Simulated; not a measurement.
# Ru3LaB2, PBE: a self-consistent calculation at fixed positions

Program: an electronic-structure code (development build), plane waves with its own PAW datasets. The cell is a known structure type with other elements put in, at an estimated volume. It was generated, and needn't be a real material.

## Input

Lengths are in Å, energies in eV and positions fractional. Keys for the starting density, mixing and convergence are left out.

```yaml
crystal:
  lattice:
    - [2.821, 4.886113, 0.0]
    - [-2.821, 4.886113, 0.0]
    - [0.0, 0.0, 3.128566]
  atoms:
    - { symbol: Ru, position: [0.5, 0.5, 0.5] }
    - { symbol: Ru, position: [0.5, 0.0, 0.5] }
    - { symbol: Ru, position: [0.0, 0.5, 0.5] }
    - { symbol: La, position: [0.0, 0.0, 0.0] }
    - { symbol: B, position: [0.3333, 0.3334, 0.0] }
    - { symbol: B, position: [0.6666, 0.6667, 0.0] }
kpoints:
  mp_grid: { grid: [4, 4, 6], shift: [0.0, 0.0, 0.5] }
magnetization:
  spin_polarized: false
scf:
  occupations: { method: fermi_dirac }
  lower_state_search: "off"
hamiltonian:
  pseudopotentials: { kind: paw }
  xc: pbe
basis:
  ecutwfc: 420
```

## Result

- Free energy: -24200.2621 eV per cell, -4033.3770 eV per atom (its zero depends on the PAW datasets)
- Energy extrapolated to zero smearing: -24200.1658 eV per cell
- Valence electrons: 65
- k-points at the start of the run: 21
- Spin: not polarised

Electrons near each atom are the smooth valence density's integral over a sphere (radii in Å: Ru 1.40, La 1.40, B 1.15). The spheres may overlap, only waves up to 11 Å⁻¹ are summed, and the values aren't ionic charges.

| Atom | Electrons |
|---|---|
| Ru 1 | 15.32 |
| Ru 2 | 15.32 |
| Ru 3 | 15.32 |
| La 4 | 8.34 |
| B 5 | 2.94 |
| B 6 | 2.94 |

Long-wave Fourier components of the smooth valence density, as the integral over the cell of the density times exp(-iG·r), in electrons:

| h k l | d, Å | Re | Im |
|---|---|---|---|
| 0 1 0 | 4.886 | -8.05 | 0.00 |
| 1 0 0 | 4.886 | -8.05 | 0.00 |
| 1 1 0 | 4.886 | -8.05 | 0.00 |
| 0 0 1 | 3.129 | -22.8 | 0.00 |
| 1 -1 0 | 2.821 | -3.27 | 0.00 |
| 1 2 0 | 2.821 | -3.27 | 0.00 |
| 2 1 0 | 2.821 | -3.27 | 0.00 |
| 0 1 1 | 2.635 | 10.5 | 0.00 |
| 0 1 -1 | 2.635 | 10.5 | 0.00 |
| 1 0 1 | 2.635 | 10.5 | 0.00 |
| 1 0 -1 | 2.635 | 10.5 | 0.00 |
| 1 1 1 | 2.635 | 10.5 | 0.00 |
| 1 1 -1 | 2.635 | 10.5 | 0.00 |
| 0 2 0 | 2.443 | 24.7 | 0.00 |

This state isn't known to be the ground state.
